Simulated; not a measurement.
# IrMn3N, PBE: a self-consistent calculation at fixed positions

Program: an electronic-structure code (development build), plane waves with its own PAW datasets. The cell is strained, with displaced atoms. It was generated, and needn't be a real material.

## Input

Lengths are in Å, energies in eV and positions fractional. Keys for the starting density, mixing and convergence are left out.

```yaml
crystal:
  lattice:
    - [3.874462, 0.095911, 0.147632]
    - [0.095911, 3.90818, -0.031163]
    - [0.147632, -0.031163, 3.944239]
  atoms:
    - { symbol: Ir, position: [0.98779, 0.929842, 0.014592] }
    - { symbol: Mn, position: [0.06285, 0.464765, 0.461252] }
    - { symbol: Mn, position: [0.525177, 0.944546, 0.524504] }
    - { symbol: Mn, position: [0.463409, 0.474538, 0.057711] }
    - { symbol: "N", position: [0.491549, 0.462831, 0.518952] }
kpoints:
  mp_grid: { grid: [5, 5, 5], shift: [0.5, 0.5, 0.5] }
magnetization:
  spin_polarized: false
scf:
  occupations: { method: fermi_dirac, width: 0.111 }
  lower_state_search: "off"
hamiltonian:
  pseudopotentials: { kind: paw }
  xc: pbe
basis:
  ecutwfc: 420
```

## Result

- Free energy: -24015.0876 eV per cell, -4803.0175 eV per atom (its zero depends on the PAW datasets)
- Energy extrapolated to zero smearing: -24014.9404 eV per cell
- Valence electrons: 67
- k-points at the start of the run: 63
- Spin: not polarised

Electrons near each atom are the smooth valence density's integral over a sphere (radii in Å: Ir 1.40, Mn 1.40, N 1.02). The spheres may overlap, only waves up to 11 Å⁻¹ are summed, and the values aren't ionic charges.

| Atom | Electrons |
|---|---|
| Ir 1 | 15.92 |
| Mn 2 | 15.57 |
| Mn 3 | 15.05 |
| Mn 4 | 15.30 |
| N 5 | 5.29 |

Long-wave Fourier components of the smooth valence density, as its integral over the cell times exp(-iG·r), in electrons:

| h k l | d, Å | Re | Im |
|---|---|---|---|
| 0 0 1 | 3.935 | -3.82 | -6.00 |
| 0 1 0 | 3.904 | -4.85 | 3.93 |
| 1 0 0 | 3.863 | -4.01 | -4.71 |
| 1 0 1 | 2.868 | 2.23 | -0.56 |
| 1 1 0 | 2.817 | 0.65 | 9.19 |
| 0 1 -1 | 2.798 | 3.49 | -4.26 |
| 0 1 1 | 2.746 | 1.04 | 7.97 |
| 1 -1 0 | 2.679 | 4.49 | 7.35 |
| 1 0 -1 | 2.657 | 5.48 | 2.30 |
| 1 1 1 | 2.338 | 30.0 | 3.67 |
| 1 -1 1 | 2.286 | 26.6 | -13.1 |
| 1 1 -1 | 2.247 | 24.8 | 8.06 |
| 1 -1 -1 | 2.150 | 23.7 | -7.04 |
| 0 0 2 | 1.968 | 26.3 | -5.19 |

This state isn't known to be the ground state.
